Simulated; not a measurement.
# VO2Li, BLYP: a self-consistent calculation at fixed positions

Program: an electronic-structure code (development build), plane waves with its own PAW datasets. The cell is a slab in vacuum. It was generated, and needn't be a real material.

## Input

Lengths are in Å, energies in eV and positions fractional. Keys for the starting density, mixing and convergence are left out.

```yaml
crystal:
  lattice:
    - [4.918194, 0.0, 0.0]
    - [-0.952065, 5.175379, 0.0]
    - [0.0, 0.0, 18.22979291]
  atoms:
    - { symbol: V, position: [0.646654, 0.457385, 0.49236868], spin: 0.05 }
    - { symbol: O, position: [0.035568, 0.691052, 0.50640855] }
    - { symbol: O, position: [0.325427, 0.254519, 0.4662697] }
    - { symbol: Li, position: [0.420056, 0.953369, 0.5337303] }
kpoints:
  mp_grid: { grid: [4, 4, 1], shift: [0.0, 0.5, 0.0] }
magnetization:
  spin_polarized: true
scf:
  occupations: { method: fermi_dirac }
  lower_state_search: "off"
hamiltonian:
  pseudopotentials: { kind: paw }
  xc: blyp
efield:
  axis: 3
  dipole_correction: true
basis:
  ecutwfc: 420
```

## Result

- Free energy: -4260.5496 eV per cell, -1065.1374 eV per atom (its zero depends on the PAW datasets)
- Valence electrons: 28
- Spin: collinear
- Total spin moment of the cell: about -2.0 μB

Electrons near each atom are the smooth valence density's integral over a sphere (radii in Å: V 1.40, O 0.95, Li 1.40). The spheres may overlap, only waves up to 11 Å⁻¹ are summed, and the values aren't ionic charges. The spin moments are the program's own, from other spheres that don't overlap.

| Atom | Electrons | Spin moment, μB |
|---|---|---|
| V 1 | 12.14 | -1.41 |
| O 2 | 5.42 | 0.24 |
| O 3 | 5.52 | 0.17 |
| Li 4 | 2.54 | -0.01 |

Long-wave Fourier components of the smooth valence density, as its integral over the cell times exp(-iG·r), in electrons:

| h k l | d, Å | Re | Im |
|---|---|---|---|
| 0 0 1 | 18.230 | -27.4 | -1.10 |
| 0 0 2 | 9.115 | 25.8 | 2.09 |
| 0 0 3 | 6.077 | -23.4 | -2.90 |
| 0 1 0 | 5.175 | -10.3 | -2.51 |
| 0 1 1 | 4.979 | 8.59 | 3.17 |
| 0 1 -1 | 4.979 | 11.9 | 1.57 |
| 1 0 0 | 4.837 | -5.10 | 0.91 |
| 1 0 1 | 4.675 | 4.54 | -0.32 |
| 1 0 -1 | 4.675 | 5.40 | -1.74 |
| 0 0 4 | 4.557 | 20.5 | 3.45 |
| 0 1 2 | 4.500 | -6.83 | -3.54 |
| 0 1 -2 | 4.500 | -13.1 | -0.44 |
| 1 0 2 | 4.273 | -3.80 | 0.00 |
| 1 0 -2 | 4.273 | -5.36 | 2.70 |

This state isn't known to be the ground state.
